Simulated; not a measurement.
# F11NaZr2Ag, r2SCAN: a self-consistent calculation at fixed positions

Program: an electronic-structure code (development build), plane waves with its own PAW datasets. The cell is disordered. It was generated, and needn't be a real material.

## Input

Lengths are in Å, energies in eV and positions fractional. Keys for the starting density, mixing and convergence are left out.

```yaml
crystal:
  lattice:
    - [5.425769, -0.812869, -0.731621]
    - [0.599649, 6.276701, -0.816803]
    - [0.962383, 0.040545, 7.270246]
  atoms:
    - { symbol: F, position: [0.401056, 0.358661, 0.50834] }
    - { symbol: F, position: [0.789423, 0.533452, 0.852008] }
    - { symbol: F, position: [0.779936, 0.11294, 0.455406] }
    - { symbol: F, position: [0.089497, 0.93914, 0.410857] }
    - { symbol: Na, position: [0.497929, 0.752163, 0.108837] }
    - { symbol: F, position: [0.083908, 0.959284, 0.035819] }
    - { symbol: F, position: [0.774342, 0.073676, 0.976341] }
    - { symbol: F, position: [0.932923, 0.853103, 0.801229] }
    - { symbol: Zr, position: [0.985112, 0.434815, 0.256983] }
    - { symbol: Zr, position: [0.48583, 0.801651, 0.609993] }
    - { symbol: F, position: [0.653067, 0.235679, 0.786319] }
    - { symbol: F, position: [0.426583, 0.278213, 0.069446] }
    - { symbol: F, position: [0.018516, 0.608993, 0.630849] }
    - { symbol: F, position: [0.736, 0.415923, 0.594502] }
    - { symbol: Ag, position: [0.129634, 0.227969, 0.768903] }
kpoints:
  mp_grid: { grid: [3, 3, 3], shift: [0.0, 0.0, 0.5] }
magnetization:
  spin_polarized: false
scf:
  occupations: { method: fermi_dirac, width: 0.1197 }
  lower_state_search: "off"
hamiltonian:
  pseudopotentials: { kind: paw }
  xc: r2scan
basis:
  ecutwfc: 500
```

## Result

- Free energy: -26366.8038 eV per cell, -1757.7869 eV per atom (its zero depends on the PAW datasets)
- Energy extrapolated to zero smearing: -26366.5232 eV per cell
- Valence electrons: 129
- k-points at the start of the run: 14
- Spin: not polarised

Electrons near each atom are the smooth valence density's integral over a sphere (radii in Å: F 0.96, Na 1.40, Zr 1.40, Ag 1.40). The spheres may overlap, only waves up to 11 Å⁻¹ are summed, and the values aren't ionic charges.

| Atom | Electrons |
|---|---|
| F 1 | 6.58 |
| F 2 | 6.58 |
| F 3 | 6.57 |
| F 4 | 6.55 |
| Na 5 | 8.09 |
| F 6 | 6.55 |
| F 7 | 6.51 |
| F 8 | 6.54 |
| Zr 9 | 9.23 |
| Zr 10 | 9.22 |
| F 11 | 6.50 |
| F 12 | 6.56 |
| F 13 | 6.57 |
| F 14 | 6.53 |
| Ag 15 | 17.63 |

Long-wave Fourier components of the smooth valence density, as its integral over the cell times exp(-iG·r), in electrons:

| h k l | d, Å | Re | Im |
|---|---|---|---|
| 0 0 1 | 7.290 | -1.77 | 27.1 |
| 0 1 0 | 6.316 | 2.49 | -17.8 |
| 1 0 0 | 5.531 | 15.5 | 7.38 |
| 0 1 -1 | 5.056 | -0.53 | -0.20 |
| 0 1 1 | 4.534 | 18.8 | -2.23 |
| 1 0 -1 | 4.422 | 5.53 | -6.79 |
| 1 0 1 | 4.391 | -6.07 | 9.15 |
| 1 -1 0 | 4.238 | 6.95 | -0.84 |
| 1 1 0 | 4.088 | 4.03 | -7.52 |
| 1 -1 1 | 3.777 | 14.5 | 8.33 |
| 1 1 -1 | 3.688 | -5.88 | 4.76 |
| 0 0 2 | 3.645 | 0.83 | -6.58 |
| 1 -1 -1 | 3.560 | 3.97 | -6.68 |
| 1 1 1 | 3.455 | 1.25 | -7.28 |

This state isn't known to be the ground state.
